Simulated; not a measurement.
# Tl2, a composed functional: a self-consistent calculation at fixed positions

Program: an electronic-structure code (development build), plane waves with its own PAW datasets. The cell is a known structure type with other elements put in, then strained and with its atoms displaced. It was generated, and needn't be a real material.

## Input

Lengths are in Å, energies in eV and positions fractional. Keys for the starting density, mixing and convergence are left out.

```yaml
crystal:
  lattice:
    - [0.012261, 3.08244, 2.999507]
    - [3.030663, -0.002384, 3.014152]
    - [3.093626, 3.160048, -0.065347]
  atoms:
    - { symbol: Tl, position: [0.430807, 0.509864, 0.555835] }
    - { symbol: Tl, position: [0.003521, 0.985623, 0.006136] }
kpoints:
  mp_grid: { grid: [5, 5, 5], shift: [0.5, 0.0, 0.0] }
magnetization:
  spin_polarized: false
scf:
  occupations: { method: fermi_dirac }
  lower_state_search: "off"
hamiltonian:
  pseudopotentials: { kind: paw }
  xc: { exchange: { rpw86: 0.77, slater: 0.23 }, correlation: vwn5 }
basis:
  ecutwfc: 420
```

## Result

- Free energy: -23027.5012 eV per cell, -11513.7506 eV per atom (its zero depends on the PAW datasets)
- Energy extrapolated to zero smearing: -23027.4797 eV per cell
- Valence electrons: 26
- k-points at the start of the run: 63
- Spin: not polarised

Electrons near each atom are the smooth valence density's integral over a sphere (radii in Å: Tl 1.40). The spheres may overlap, only waves up to 11 Å⁻¹ are summed, and the values aren't ionic charges.

| Atom | Electrons |
|---|---|
| Tl 1 | 11.38 |
| Tl 2 | 11.38 |

Long-wave Fourier components of the smooth valence density, as its integral over the cell times exp(-iG·r), in electrons:

| h k l | d, Å | Re | Im |
|---|---|---|---|
| 0 0 1 | 3.626 | 0.49 | 2.50 |
| 0 1 0 | 3.529 | -0.02 | 1.22 |
| 1 1 1 | 3.525 | 0.00 | 0.06 |
| 1 0 0 | 3.508 | 0.74 | -3.55 |
| 1 0 1 | 3.121 | 14.4 | 0.17 |
| 0 1 1 | 3.055 | 13.5 | -2.46 |
| 1 1 0 | 3.038 | 13.5 | 3.03 |
| 1 1 2 | 2.210 | 8.82 | -1.50 |
| 0 1 -1 | 2.206 | 8.81 | 1.87 |
| 1 0 -1 | 2.172 | 7.51 | 3.18 |
| 1 -1 0 | 2.157 | 8.16 | 1.59 |
| 2 1 1 | 2.150 | 8.21 | 1.94 |
| 1 2 1 | 2.137 | 8.51 | 0.34 |
| 1 0 2 | 1.903 | 0.11 | 0.58 |

This state isn't known to be the ground state.
